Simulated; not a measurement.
# GaHf4, r2SCAN: a self-consistent calculation at fixed positions

Program: an electronic-structure code (development build), plane waves with its own PAW datasets. The cell is a crystal's, with a point defect. It was generated, and needn't be a real material.

## Input

Lengths are in Å, energies in eV and positions fractional. Keys for the starting density, mixing and convergence are left out.

```yaml
crystal:
  lattice:
    - [-0.019921, -0.022458, 5.291896]
    - [3.401587, -3.297075, 2.647551]
    - [3.414009, 3.289576, -2.672725]
  atoms:
    - { symbol: Ga, position: [0.748458, 0.009669, 0.020442] }
    - { symbol: Hf, position: [0.68704, 0.523934, 0.826664] }
    - { symbol: Hf, position: [0.155352, 0.118641, 0.490941] }
    - { symbol: Hf, position: [0.32072, 0.455924, 0.175046] }
    - { symbol: Hf, position: [0.896267, 0.804236, 0.56621] }
kpoints:
  mp_grid: { grid: [5, 4, 4], shift: [0.0, 0.5, 0.0] }
magnetization:
  spin_polarized: false
scf:
  occupations: { method: methfessel_paxton, width: 0.0381 }
  lower_state_search: "off"
hamiltonian:
  pseudopotentials: { kind: paw }
  xc: r2scan
basis:
  ecutwfc: 500
```

## Result

- Free energy: -66721.4164 eV per cell, -13344.2833 eV per atom (its zero depends on the PAW datasets)
- Energy extrapolated to zero smearing: -66721.4161 eV per cell
- Valence electrons: 117
- k-points at the start of the run: 40
- Spin: not polarised

Electrons near each atom are the smooth valence density's integral over a sphere (radii in Å: Ga 1.40, Hf 1.40). The spheres may overlap, only waves up to 11 Å⁻¹ are summed, and the values aren't ionic charges.

| Atom | Electrons |
|---|---|
| Ga 1 | 12.48 |
| Hf 2 | 23.90 |
| Hf 3 | 23.89 |
| Hf 4 | 23.86 |
| Hf 5 | 23.84 |

Long-wave Fourier components of the smooth valence density, as its integral over the cell times exp(-iG·r), in electrons:

| h k l | d, Å | Re | Im |
|---|---|---|---|
| 0 1 0 | 4.733 | -8.10 | 2.36 |
| 0 0 1 | 4.722 | -10.7 | 6.04 |
| 1 0 -1 | 4.195 | 3.83 | 9.76 |
| 1 1 0 | 4.165 | -0.43 | 10.2 |
| 1 1 -1 | 4.137 | -14.9 | 14.0 |
| 1 0 0 | 4.103 | 11.0 | 6.47 |
| 0 1 1 | 3.408 | -41.5 | -4.98 |
| 0 1 -1 | 3.282 | -11.2 | -5.08 |
| 2 1 -1 | 2.646 | 49.8 | 2.77 |
| 1 0 -2 | 2.636 | 37.3 | 9.30 |
| 1 -1 -1 | 2.631 | -46.3 | 16.2 |
| 1 2 0 | 2.625 | -26.7 | -1.12 |
| 1 1 1 | 2.612 | 31.4 | 9.11 |
| 1 1 -2 | 2.592 | -48.3 | -1.83 |

This state isn't known to be the ground state.
